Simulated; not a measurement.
# CoV2O6, r2SCAN: a self-consistent calculation at fixed positions

Program: an electronic-structure code (development build), plane waves with its own PAW datasets. The cell is disordered. It was generated, and needn't be a real material.

## Input

Lengths are in Å, energies in eV and positions fractional. Keys for the starting density, mixing and convergence are left out.

```yaml
crystal:
  lattice:
    - [5.193421, 0.764556, -0.074833]
    - [-0.669529, 4.841195, 0.229296]
    - [-0.978852, 0.225918, 4.234718]
  atoms:
    - { symbol: Co, position: [0.466198, 0.187378, 0.180118] }
    - { symbol: V, position: [0.923588, 0.500958, 0.067902] }
    - { symbol: V, position: [0.032803, 0.047654, 0.705769] }
    - { symbol: O, position: [0.414826, 0.622201, 0.265944] }
    - { symbol: O, position: [0.50548, 0.205652, 0.689429] }
    - { symbol: O, position: [0.721009, 0.440568, 0.519866] }
    - { symbol: O, position: [0.443373, 0.582975, 0.844062] }
    - { symbol: O, position: [0.720543, 0.803496, 0.349908] }
    - { symbol: O, position: [0.167573, 0.882932, 0.269593] }
kpoints:
  mp_grid: { grid: [4, 4, 4], shift: [0.0, 0.5, 0.5] }
magnetization:
  spin_polarized: false
scf:
  occupations: { method: gaussian, width: 0.0285 }
  lower_state_search: "off"
hamiltonian:
  pseudopotentials: { kind: paw }
  xc: r2scan
basis:
  ecutwfc: 500
```

## Result

- Free energy: -14353.4710 eV per cell, -1594.8301 eV per atom (its zero depends on the PAW datasets)
- Energy extrapolated to zero smearing: -14353.4677 eV per cell
- Valence electrons: 79
- k-points at the start of the run: 32
- Spin: not polarised

Electrons near each atom are the smooth valence density's integral over a sphere (radii in Å: Co 1.39, V 1.40, O 0.95). The spheres may overlap, only waves up to 11 Å⁻¹ are summed, and the values aren't ionic charges.

| Atom | Electrons |
|---|---|
| Co 1 | 16.29 |
| V 2 | 11.49 |
| V 3 | 11.47 |
| O 4 | 5.34 |
| O 5 | 5.43 |
| O 6 | 5.45 |
| O 7 | 5.32 |
| O 8 | 5.43 |
| O 9 | 5.44 |

Long-wave Fourier components of the smooth valence density, as the integral over the cell of the density times exp(-iG·r), in electrons:

| h k l | d, Å | Re | Im |
|---|---|---|---|
| 1 0 0 | 5.107 | -9.04 | 1.05 |
| 0 1 0 | 4.849 | -0.84 | -8.88 |
| 0 0 1 | 4.199 | 4.17 | -12.0 |
| 1 0 -1 | 3.690 | 1.21 | -15.8 |
| 1 1 0 | 3.586 | 2.53 | 0.49 |
| 1 -1 0 | 3.450 | 3.63 | -19.6 |
| 0 1 1 | 3.407 | -3.89 | -0.07 |
| 1 -1 -1 | 3.071 | 1.23 | -13.2 |
| 0 1 -1 | 2.984 | -10.3 | -5.65 |
| 1 0 1 | 2.928 | -1.16 | 6.09 |
| 1 1 -1 | 2.818 | -15.9 | -10.4 |
| 1 1 1 | 2.644 | -2.19 | 16.5 |
| 2 0 0 | 2.553 | 20.7 | 7.34 |
| 2 0 -1 | 2.448 | 5.39 | 7.72 |

This state isn't known to be the ground state. Spin polarisation was switched off, and a magnetic state may lie much lower.
